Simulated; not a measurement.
# NiO2H2, HSE06: a self-consistent calculation at fixed positions

Program: an electronic-structure code (development build), plane waves with its own PAW datasets. The cell is strained, with displaced atoms. It was generated, and needn't be a real material.

## Input

Lengths are in Å, energies in eV and positions fractional. Keys for the starting density, mixing and convergence are left out.

```yaml
crystal:
  lattice:
    - [3.06148, 0.000334, 0.050332]
    - [-1.530451, 2.665516, -0.089428]
    - [0.074143, -0.109306, 4.618168]
  atoms:
    - { symbol: Ni, position: [0.070682, 0.013156, 0.012391], spin: 2.0 }
    - { symbol: O, position: [0.318265, 0.650895, 0.228294] }
    - { symbol: O, position: [0.68383, 0.331859, 0.788429] }
    - { symbol: H, position: [0.313952, 0.631753, 0.481799] }
    - { symbol: H, position: [0.647692, 0.350371, 0.54292] }
kpoints:
  mp_grid: { grid: [4, 4, 2], shift: [0, 0, 0] }
magnetization:
  spin_polarized: true
scf:
  occupations: { method: fermi_dirac, width: 0.0496 }
hamiltonian:
  pseudopotentials: { kind: paw }
  xc: hse06
basis:
  ecutwfc: 420
```

## Result

The hybrid ran on the mesh above. Its free energy and density were then corrected to a 7×7×4 mesh, by adding the change that a PBE run showed between the two meshes.

- Free energy: -7003.3705 eV per cell, -1400.6741 eV per atom (its zero depends on the PAW datasets)
- Valence electrons: 32
- k-points at the start of the run: 20
- Spin: collinear
- Total spin moment of the cell: about 2.0 μB

Electrons near each atom are the smooth valence density's integral over a sphere (radii in Å: Ni 1.38, O 0.95, H 0.66). The spheres may overlap, only waves up to 11 Å⁻¹ are summed, and the values aren't ionic charges. The spin moments are the program's own, from other spheres that don't overlap.

| Atom | Electrons | Spin moment, μB |
|---|---|---|
| Ni 1 | 17.89 | 1.68 |
| O 2 | 5.78 | 0.08 |
| O 3 | 5.78 | 0.07 |
| H 4 | 0.67 | 0.00 |
| H 5 | 0.70 | 0.00 |

Long-wave Fourier components of the smooth valence density, as its integral over the cell times exp(-iG·r), in electrons:

| h k l | d, Å | Re | Im |
|---|---|---|---|
| 0 0 1 | 4.612 | 16.2 | -1.21 |
| 0 1 0 | 2.663 | 7.68 | -1.32 |
| 1 0 0 | 2.655 | 7.65 | -5.46 |
| 1 -1 0 | 2.652 | 7.06 | -4.23 |
| 0 1 -1 | 2.356 | 5.36 | -0.75 |
| 1 -1 1 | 2.352 | 16.4 | -5.64 |
| 0 0 2 | 2.306 | 5.39 | -1.20 |
| 1 0 1 | 2.305 | 3.32 | -5.42 |
| 1 0 -1 | 2.297 | 17.2 | -3.81 |
| 0 1 1 | 2.260 | 17.0 | -1.84 |
| 1 -1 -1 | 2.249 | 4.66 | -3.16 |
| 1 -1 2 | 1.787 | 12.0 | -5.37 |
| 0 1 -2 | 1.786 | 10.4 | 0.82 |
| 1 0 2 | 1.745 | 7.88 | -5.30 |

This state isn't known to be the ground state.
